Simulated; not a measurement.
# Bi2Te2K2, a composed functional: a self-consistent calculation at fixed positions

Program: an electronic-structure code (development build), plane waves with its own PAW datasets. The cell is a known structure type with other elements put in, then strained and with its atoms displaced. It was generated, and needn't be a real material.

## Input

Lengths are in Å, energies in eV and positions fractional. Keys for the starting density, mixing and convergence are left out.

```yaml
crystal:
  lattice:
    - [2.623296, 4.570558, 0.033236]
    - [-2.549133, 4.52774, 0.102261]
    - [-0.130547, 0.147957, 9.845535]
  atoms:
    - { symbol: Bi, position: [0.320777, 0.318068, 0.711595] }
    - { symbol: Bi, position: [0.683262, 0.666543, 0.255228] }
    - { symbol: Te, position: [0.987166, 0.974144, 0.003509] }
    - { symbol: Te, position: [0.047728, 0.996463, 0.488054] }
    - { symbol: K, position: [0.380428, 0.348034, 0.260737] }
    - { symbol: K, position: [0.684561, 0.666311, 0.726117] }
kpoints:
  mp_grid: { grid: [4, 4, 2], shift: [0.5, 0.5, 0.5] }
magnetization:
  spin_polarized: false
scf:
  occupations: { method: fermi_dirac }
  lower_state_search: "off"
hamiltonian:
  pseudopotentials: { kind: paw }
  xc: { exchange: r2scan, correlation: pbe }
basis:
  ecutwfc: 500
```

## Result

- Free energy: -41890.4528 eV per cell, -6981.7421 eV per atom (its zero depends on the PAW datasets)
- Energy extrapolated to zero smearing: -41890.3790 eV per cell
- Valence electrons: 80
- k-points at the start of the run: 16
- Spin: not polarised

Electrons near each atom are the smooth valence density's integral over a sphere (radii in Å: Bi 1.40, Te 1.40, K 1.40). The spheres may overlap, only waves up to 11 Å⁻¹ are summed, and the values aren't ionic charges.

| Atom | Electrons |
|---|---|
| Bi 1 | 12.75 |
| Bi 2 | 12.73 |
| Te 3 | 13.90 |
| Te 4 | 13.90 |
| K 5 | 7.95 |
| K 6 | 7.95 |

Long-wave Fourier components of the smooth valence density, as its integral over the cell times exp(-iG·r), in electrons:

| h k l | d, Å | Re | Im |
|---|---|---|---|
| 0 0 1 | 9.840 | -5.50 | -1.93 |
| 0 0 2 | 4.920 | -9.48 | -4.35 |
| 1 1 0 | 4.547 | 5.67 | 0.36 |
| 1 0 0 | 4.528 | 7.54 | -0.98 |
| 0 1 0 | 4.462 | 7.41 | 2.07 |
| 1 1 1 | 4.176 | -2.49 | 0.39 |
| 1 0 -1 | 4.127 | -5.80 | 4.83 |
| 0 1 1 | 4.123 | 9.41 | 3.49 |
| 1 0 1 | 4.100 | 10.6 | 6.62 |
| 1 1 -1 | 4.081 | 7.53 | 9.06 |
| 0 1 -1 | 4.007 | -5.70 | 2.70 |
| 1 1 2 | 3.391 | 36.0 | 3.79 |
| 0 1 2 | 3.370 | 31.5 | 4.19 |
| 1 0 -2 | 3.346 | 34.4 | -6.94 |

This state isn't known to be the ground state.
